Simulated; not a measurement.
# O7As2Mg2, PBE: a self-consistent calculation at fixed positions

Program: an electronic-structure code (development build), plane waves with its own PAW datasets. The cell is strained, with displaced atoms. It was generated, and needn't be a real material.

## Input

Lengths are in Å, energies in eV and positions fractional. Keys for the starting density, mixing and convergence are left out.

```yaml
crystal:
  lattice:
    - [3.248157, 4.166731, 0.01795]
    - [3.260582, -4.176347, -0.02771]
    - [1.135907, -0.026476, -4.511921]
  atoms:
    - { symbol: O, position: [0.389751, 0.060313, 0.263296] }
    - { symbol: O, position: [0.91492, 0.54691, 0.710874] }
    - { symbol: O, position: [0.645205, 0.931703, 0.699551] }
    - { symbol: O, position: [0.056973, 0.407033, 0.322099] }
    - { symbol: As, position: [0.227489, 0.226304, 0.109151] }
    - { symbol: As, position: [0.823665, 0.800163, 0.864554] }
    - { symbol: O, position: [0.398011, 0.434183, 0.762467] }
    - { symbol: O, position: [0.634194, 0.596677, 0.228565] }
    - { symbol: O, position: [0.998583, 0.992548, 0.000618] }
    - { symbol: Mg, position: [0.293041, 0.695158, 0.491259] }
    - { symbol: Mg, position: [0.69891, 0.322745, 0.482294] }
kpoints:
  mp_grid: { grid: [4, 4, 4], shift: [0.5, 0.0, 0.0] }
magnetization:
  spin_polarized: false
scf:
  occupations: { method: fermi_dirac }
  lower_state_search: "off"
hamiltonian:
  pseudopotentials: { kind: paw }
  xc: pbe
basis:
  ecutwfc: 420
```

## Result

- Free energy: -17529.8652 eV per cell, -1593.6241 eV per atom (its zero depends on the PAW datasets)
- Energy extrapolated to zero smearing: -17529.8652 eV per cell
- Valence electrons: 92
- k-points at the start of the run: 32
- Spin: not polarised

Electrons near each atom are the smooth valence density's integral over a sphere (radii in Å: O 0.95, As 1.40, Mg 1.40). The spheres may overlap, only waves up to 11 Å⁻¹ are summed, and the values aren't ionic charges.

| Atom | Electrons |
|---|---|
| O 1 | 6.01 |
| O 2 | 5.79 |
| O 3 | 6.03 |
| O 4 | 5.78 |
| As 5 | 16.85 |
| As 6 | 17.88 |
| O 7 | 5.77 |
| O 8 | 5.77 |
| O 9 | 6.25 |
| Mg 10 | 9.74 |
| Mg 11 | 10.19 |

Long-wave Fourier components of the smooth valence density, as the integral over the cell of the density times exp(-iG·r), in electrons:

| h k l | d, Å | Re | Im |
|---|---|---|---|
| 0 1 0 | 5.033 | -5.04 | -0.08 |
| 1 0 0 | 5.032 | 1.91 | 1.42 |
| 0 0 1 | 4.510 | 1.43 | 0.16 |
| 1 -1 0 | 4.171 | 15.9 | -2.08 |
| 0 1 1 | 3.758 | -3.19 | -0.69 |
| 1 0 1 | 3.727 | -6.92 | 0.97 |
| 1 1 0 | 3.155 | -12.8 | 2.01 |
| 1 0 -1 | 3.081 | 26.8 | -5.08 |
| 1 -1 -1 | 3.079 | 36.1 | -4.88 |
| 0 1 -1 | 3.064 | 29.7 | -1.27 |
| 1 -1 1 | 3.046 | 29.7 | 0.34 |
| 1 1 1 | 2.947 | -35.0 | 4.20 |
| 1 -2 0 | 2.545 | 13.0 | 0.17 |
| 2 -1 0 | 2.545 | 11.5 | 0.84 |

This state isn't known to be the ground state.
